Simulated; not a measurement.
# Pt2O2, HSE06: a self-consistent calculation at fixed positions

Program: an electronic-structure code (development build), plane waves with its own PAW datasets. The cell is a known structure type with other elements put in, then strained and with its atoms displaced. It was generated, and needn't be a real material.

## Input

Lengths are in Å, energies in eV and positions fractional. Keys for the starting density, mixing and convergence are left out.

```yaml
crystal:
  lattice:
    - [3.185167, -0.012347, 0.077754]
    - [-1.603277, 2.705016, -0.072853]
    - [0.151806, -1.872225, 6.090009]
  atoms:
    - { symbol: Pt, position: [0.497865, 0.029784, 0.478938] }
    - { symbol: Pt, position: [0.986654, 0.959277, 0.991391] }
    - { symbol: O, position: [0.125528, 0.226799, 0.343486] }
    - { symbol: O, position: [0.883669, 0.743705, 0.650487] }
kpoints:
  mp_grid: { grid: [4, 4, 2], shift: [0, 0, 0] }
magnetization:
  spin_polarized: false
scf:
  occupations: { method: fermi_dirac, width: 0.0204 }
hamiltonian:
  pseudopotentials: { kind: paw }
  xc: hse06
basis:
  ecutwfc: 420
```

## Result

The hybrid ran on the mesh above. Its free energy and density were then corrected to a 7×7×3 mesh, by adding the change that a PBE run showed between the two meshes.

- Free energy: -26178.9789 eV per cell, -6544.7447 eV per atom (its zero depends on the PAW datasets)
- Valence electrons: 48
- k-points at the start of the run: 20
- Spin: not polarised

Electrons near each atom are the smooth valence density's integral over a sphere (radii in Å: Pt 1.40, O 0.95). The spheres may overlap, only waves up to 11 Å⁻¹ are summed, and the values aren't ionic charges.

| Atom | Electrons |
|---|---|
| Pt 1 | 17.58 |
| Pt 2 | 16.78 |
| O 3 | 5.81 |
| O 4 | 5.75 |

Long-wave Fourier components of the smooth valence density, as the integral over the cell of the density times exp(-iG·r), in electrons:

| h k l | d, Å | Re | Im |
|---|---|---|---|
| 0 0 1 | 6.061 | -5.99 | -1.30 |
| 0 0 2 | 3.030 | 18.4 | 3.88 |
| 1 0 0 | 2.714 | 5.82 | 0.52 |
| 1 -1 0 | 2.697 | 5.83 | -4.28 |
| 0 1 -1 | 2.678 | 6.59 | 5.41 |
| 1 -1 1 | 2.672 | 19.7 | 1.88 |
| 1 0 -1 | 2.596 | 19.7 | -0.90 |
| 0 1 0 | 2.570 | 18.3 | 0.66 |
| 1 0 1 | 2.373 | 9.40 | 2.43 |
| 0 1 -2 | 2.345 | 8.57 | -2.75 |
| 1 -1 -1 | 2.298 | 8.89 | -0.27 |
| 1 -1 2 | 2.252 | -5.31 | -3.46 |
| 1 0 -2 | 2.155 | -5.60 | 2.02 |
| 0 1 1 | 2.142 | -5.88 | 1.98 |

This state isn't known to be the ground state.
